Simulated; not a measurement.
# PdCuCl6Se2, r2SCAN +U: a self-consistent calculation at fixed positions

Program: an electronic-structure code (development build), plane waves with its own PAW datasets. The cell is a known structure type with other elements put in, then strained and with its atoms displaced. It was generated, and needn't be a real material.

## Input

Lengths are in Å, energies in eV and positions fractional. Keys for the starting density, mixing and convergence are left out.

```yaml
crystal:
  lattice:
    - [0.001533, 6.885307, 0.043258]
    - [6.898692, 0.001533, 0.047198]
    - [3.415584, 3.411774, -5.010048]
  atoms:
    - { symbol: Pd, position: [0.991063, 0.985044, 0.022726] }
    - { symbol: Cu, position: [0.502076, 0.478248, 0.993991] }
    - { symbol: Cl, position: [0.275961, 0.279509, 0.412106] }
    - { symbol: Cl, position: [0.727764, 0.709019, 0.592695] }
    - { symbol: Se, position: [0.742288, 0.228842, 0.523982] }
    - { symbol: Se, position: [0.257044, 0.7566, 0.493663] }
    - { symbol: Cl, position: [0.218515, 0.223885, 0.002685] }
    - { symbol: Cl, position: [0.227588, 0.778092, 0.986166] }
    - { symbol: Cl, position: [0.748162, 0.770714, 0.038608] }
    - { symbol: Cl, position: [0.760059, 0.198787, 0.030707] }
kpoints:
  mp_grid: { grid: [3, 3, 4], shift: [0.5, 0.0, 0.0] }
magnetization:
  spin_polarized: false
scf:
  occupations: { method: fermi_dirac }
  lower_state_search: "off"
hamiltonian:
  pseudopotentials: { kind: paw }
  xc: r2scan
  hubbard:
    projectors: all-electron-ortho-atomic
    sites:
      - { species: Cu, l: d, u_eff: 2.62 }
      - { species: Pd, l: d, u_eff: 3.44 }
basis:
  ecutwfc: 500
```

## Result

- Free energy: -31070.7179 eV per cell, -3107.0718 eV per atom (its zero depends on the PAW datasets)
- Energy extrapolated to zero smearing: -31070.4857 eV per cell
- Valence electrons: 111
- k-points at the start of the run: 19
- Spin: not polarised

Electrons near each atom are the smooth valence density's integral over a sphere (radii in Å: Pd 1.40, Cu 1.40, Cl 1.28, Se 1.40). The spheres may overlap, only waves up to 11 Å⁻¹ are summed, and the values aren't ionic charges.

| Atom | Electrons |
|---|---|
| Pd 1 | 17.91 |
| Cu 2 | 18.75 |
| Cl 3 | 6.17 |
| Cl 4 | 6.23 |
| Se 5 | 14.33 |
| Se 6 | 14.33 |
| Cl 7 | 6.26 |
| Cl 8 | 6.24 |
| Cl 9 | 6.24 |
| Cl 10 | 6.26 |

Eigenvalues of the Hubbard occupation matrices (for one spin):

- Pd 1 4d: 0.60 0.96 0.96 0.97 0.97
- Cu 2 3d: 0.88 0.97 0.98 0.99 1.00

Long-wave Fourier components of the smooth valence density, as its integral over the cell times exp(-iG·r), in electrons:

| h k l | d, Å | Re | Im |
|---|---|---|---|
| 0 1 0 | 5.735 | 2.83 | -0.65 |
| 1 0 0 | 5.724 | -2.51 | 1.27 |
| 0 1 1 | 5.662 | -0.94 | -4.15 |
| 1 0 1 | 5.658 | -2.66 | -1.69 |
| 0 0 1 | 5.055 | 17.3 | -1.85 |
| 1 1 1 | 4.874 | 15.9 | 3.82 |
| 1 -1 0 | 4.872 | 16.1 | -1.15 |
| 1 1 0 | 3.541 | 43.6 | 4.67 |
| 1 -1 1 | 3.509 | 45.2 | -5.60 |
| 1 -1 -1 | 3.506 | 43.7 | 0.58 |
| 1 1 2 | 3.476 | 45.8 | 0.95 |
| 0 2 1 | 3.449 | 43.4 | 6.59 |
| 2 0 1 | 3.442 | 43.6 | -2.52 |
| 0 1 -1 | 3.044 | 0.88 | 1.52 |

This state isn't known to be the ground state.
